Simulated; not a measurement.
# Cd4Se4, a composed functional: a self-consistent calculation at fixed positions

Program: an electronic-structure code (development build), plane waves with its own PAW datasets. The cell is a known structure type with other elements put in, at an estimated volume. It was generated, and needn't be a real material.

## Input

Lengths are in Å, energies in eV and positions fractional. Keys for the starting density, mixing and convergence are left out.

```yaml
crystal:
  lattice:
    - [4.410076, 0.0, 0.0]
    - [0.0, 4.410076, 0.0]
    - [0.0, 0.0, 10.523616]
  atoms:
    - { symbol: Cd, position: [0.0, 0.0, 0.116] }
    - { symbol: Cd, position: [0.5, 0.5, 0.616] }
    - { symbol: Cd, position: [0.5, 0.5, 0.384] }
    - { symbol: Cd, position: [0.0, 0.0, 0.884] }
    - { symbol: Se, position: [0.0, 0.0, 0.347] }
    - { symbol: Se, position: [0.5, 0.5, 0.847] }
    - { symbol: Se, position: [0.5, 0.5, 0.153] }
    - { symbol: Se, position: [0.0, 0.0, 0.653] }
kpoints:
  mp_grid: { grid: [4, 4, 2], shift: [0.0, 0.0, 0.5] }
magnetization:
  spin_polarized: false
scf:
  occupations: { method: gaussian, width: 0.0414 }
  lower_state_search: "off"
hamiltonian:
  pseudopotentials: { kind: paw }
  xc:
    exchange: { pbe: { weight: 1.0, kappa: 0.516, mu: 0.167 } }
    correlation: pbesol
basis:
  ecutwfc: 420
```

## Result

- Free energy: -54638.0965 eV per cell, -6829.7621 eV per atom (its zero depends on the PAW datasets)
- Energy extrapolated to zero smearing: -54638.0832 eV per cell
- Valence electrons: 144
- k-points at the start of the run: 6
- Spin: not polarised

Electrons near each atom are the smooth valence density's integral over a sphere (radii in Å: Cd 1.40, Se 1.40). The spheres may overlap, only waves up to 11 Å⁻¹ are summed, and the values aren't ionic charges.

| Atom | Electrons |
|---|---|
| Cd 1 | 18.85 |
| Cd 2 | 18.85 |
| Cd 3 | 18.85 |
| Cd 4 | 18.85 |
| Se 5 | 14.91 |
| Se 6 | 14.91 |
| Se 7 | 14.91 |
| Se 8 | 14.91 |

Long-wave Fourier components of the smooth valence density, as its integral over the cell times exp(-iG·r), in electrons:

| h k l | d, Å | Re | Im |
|---|---|---|---|
| 0 0 2 | 5.262 | -11.3 | 0.00 |
| 0 1 1 | 4.067 | 17.9 | 0.00 |
| 0 1 -1 | 4.067 | 17.9 | 0.00 |
| 1 0 1 | 4.067 | 17.9 | 0.00 |
| 1 0 -1 | 4.067 | 17.9 | 0.00 |
| 1 1 0 | 3.118 | 99.5 | 0.00 |
| 1 -1 0 | 3.118 | 99.5 | 0.00 |
| 0 1 3 | 2.745 | 10.6 | 0.00 |
| 0 1 -3 | 2.745 | 10.6 | 0.00 |
| 1 0 3 | 2.745 | 10.6 | 0.00 |
| 1 0 -3 | 2.745 | 10.6 | 0.00 |
| 1 1 2 | 2.683 | -8.23 | 0.00 |
| 1 1 -2 | 2.683 | -8.23 | 0.00 |
| 1 -1 2 | 2.683 | -8.23 | 0.00 |

This state isn't known to be the ground state.
